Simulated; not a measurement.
# WMo, revPBE with spin-orbit coupling: a self-consistent calculation at fixed positions

Program: an electronic-structure code (development build), plane waves with its own PAW datasets. The cell is a known structure type with other elements put in, at an estimated volume. It was generated, and needn't be a real material.

## Input

Lengths are in Å, energies in eV and positions fractional. Keys for the starting density, mixing and convergence are left out.

```yaml
crystal:
  lattice:
    - [3.24875573, 0.0, 0.0]
    - [-1.62437736, 2.8135049, 0.0]
    - [0.0, 0.0, 3.18469997]
  atoms:
    - { symbol: W, position: [0.0, 0.0, 0.0], spin: 1, spin_axis: [0.0, 0.0, 1.0] }
    - { symbol: Mo, position: [0.6667, 0.3333, 0.5], spin: 2, spin_axis: [0.0, 0.0, 1.0] }
kpoints:
  mp_grid: { grid: [6, 6, 6], shift: [0.0, 0.0, 0.5] }
magnetization:
  noncollinear: true
  spin_orbit: true
scf:
  occupations: { method: fermi_dirac }
hamiltonian:
  pseudopotentials: { kind: paw_fr }
  xc: revpbe
basis:
  ecutwfc: 420
```

## Result

- Free energy: -15377.5944 eV per cell, -7688.7972 eV per atom (its zero depends on the PAW datasets)
- Energy extrapolated to zero smearing: -15377.5673 eV per cell
- Valence electrons: 28
- k-points at the start of the run: 63
- Spin: spinor wavefunctions, with every site's spin moment under 0.01 μB

Electrons near each atom are the smooth valence density's integral over a sphere (radii in Å: W 1.40, Mo 1.40). The spheres may overlap, only waves up to 11 Å⁻¹ are summed, and the values aren't ionic charges.

| Atom | Electrons |
|---|---|
| W 1 | 13.23 |
| Mo 2 | 13.62 |

Long-wave Fourier components of the smooth valence density, as its integral over the cell times exp(-iG·r), in electrons:

| h k l | d, Å | Re | Im |
|---|---|---|---|
| 0 0 1 | 3.185 | -0.40 | 0.00 |
| 0 1 0 | 2.813 | 3.23 | -6.33 |
| 1 0 0 | 2.813 | 3.23 | 6.33 |
| 1 -1 0 | 2.813 | 3.23 | -6.32 |
| 0 1 1 | 2.108 | 6.70 | 4.13 |
| 0 1 -1 | 2.108 | 6.70 | 4.13 |
| 1 0 1 | 2.108 | 6.70 | -4.13 |
| 1 0 -1 | 2.108 | 6.70 | -4.13 |
| 1 -1 1 | 2.108 | 6.70 | 4.13 |
| 1 -1 -1 | 2.108 | 6.70 | 4.13 |
| 1 1 0 | 1.624 | 5.11 | 0.00 |
| 1 -2 0 | 1.624 | 5.11 | 0.00 |
| 2 -1 0 | 1.624 | 5.11 | 0.00 |
| 0 0 2 | 1.592 | 4.63 | 0.00 |

This state isn't known to be the ground state.
